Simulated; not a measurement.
# OsYBa2O6, r2SCAN +U with spin-orbit coupling: a self-consistent calculation at fixed positions

Program: an electronic-structure code (development build), plane waves with its own PAW datasets. The cell is a known structure type with other elements put in, at an estimated volume. It was generated, and needn't be a real material.

## Input

Lengths are in Å, energies in eV and positions fractional. Keys for the starting density, mixing and convergence are left out.

```yaml
crystal:
  lattice:
    - [0.0, 4.17496669, 4.17496669]
    - [4.17496669, 0.0, 4.17496669]
    - [4.17496669, 4.17496669, 0.0]
  atoms:
    - { symbol: Os, position: [0.0, 0.0, 0.0] }
    - { symbol: "Y", position: [0.5, 0.5, 0.5] }
    - { symbol: Ba, position: [0.25, 0.25, 0.25] }
    - { symbol: Ba, position: [0.75, 0.75, 0.75] }
    - { symbol: O, position: [0.767067999, 0.232932001, 0.232932001] }
    - { symbol: O, position: [0.232932001, 0.767067999, 0.767067999] }
    - { symbol: O, position: [0.232932001, 0.767067999, 0.232932001] }
    - { symbol: O, position: [0.767067999, 0.232932001, 0.767067999] }
    - { symbol: O, position: [0.232932001, 0.232932001, 0.767067999] }
    - { symbol: O, position: [0.767067999, 0.767067999, 0.232932001] }
kpoints:
  mp_grid: { grid: [4, 4, 4], shift: [0.0, 0.0, 0.0] }
magnetization:
  noncollinear: true
  spin_orbit: true
scf:
  occupations: { method: fermi_dirac }
hamiltonian:
  pseudopotentials: { kind: paw_fr }
  xc: r2scan
  hubbard:
    projectors: all-electron-ortho-atomic
    sites: [{ species: Os, l: d, u_eff: 2.33 }]
basis:
  ecutwfc: 500
```

## Result

- Free energy: -30550.7169 eV per cell, -3055.0717 eV per atom (its zero depends on the PAW datasets)
- Energy extrapolated to zero smearing: -30550.6472 eV per cell
- Valence electrons: 83
- k-points at the start of the run: 8
- Spin: spinor wavefunctions, with every site's spin moment under 0.01 μB

Electrons near each atom are the smooth valence density's integral over a sphere (radii in Å: Os 1.40, Y 1.40, Ba 1.40, O 0.95). The spheres may overlap, only waves up to 11 Å⁻¹ are summed, and the values aren't ionic charges.

| Atom | Electrons |
|---|---|
| Os 1 | 15.66 |
| Y 2 | 9.15 |
| Ba 3 | 7.36 |
| Ba 4 | 7.36 |
| O 5 | 5.76 |
| O 6 | 5.76 |
| O 7 | 5.76 |
| O 8 | 5.76 |
| O 9 | 5.76 |
| O 10 | 5.76 |

Eigenvalues of the Hubbard occupation matrices (spin and orbital together):

- Os 1 5d: 0.37 0.37 0.42 0.42 0.42 0.42 0.85 0.85 0.85 0.85

Long-wave Fourier components of the smooth valence density, as its integral over the cell times exp(-iG·r), in electrons:

| h k l | d, Å | Re | Im |
|---|---|---|---|
| 0 0 1 | 4.821 | 8.02 | 0.00 |
| 0 1 0 | 4.821 | 8.02 | 0.00 |
| 1 0 0 | 4.821 | 8.02 | 0.00 |
| 1 1 1 | 4.821 | 8.02 | 0.00 |
| 0 1 1 | 4.175 | 18.4 | 0.00 |
| 1 0 1 | 4.175 | 18.4 | 0.00 |
| 1 1 0 | 4.175 | 18.4 | 0.00 |
| 0 1 -1 | 2.952 | 11.9 | 0.00 |
| 1 0 -1 | 2.952 | 11.9 | 0.00 |
| 1 1 2 | 2.952 | 11.9 | 0.00 |
| 1 2 1 | 2.952 | 11.9 | 0.00 |
| 1 -1 0 | 2.952 | 11.9 | 0.00 |
| 2 1 1 | 2.952 | 11.9 | 0.00 |
| 1 2 2 | 2.518 | 2.24 | 0.00 |

A later search on this cell and these settings reached a state 81 meV per atom lower, so the state above isn't the ground state.
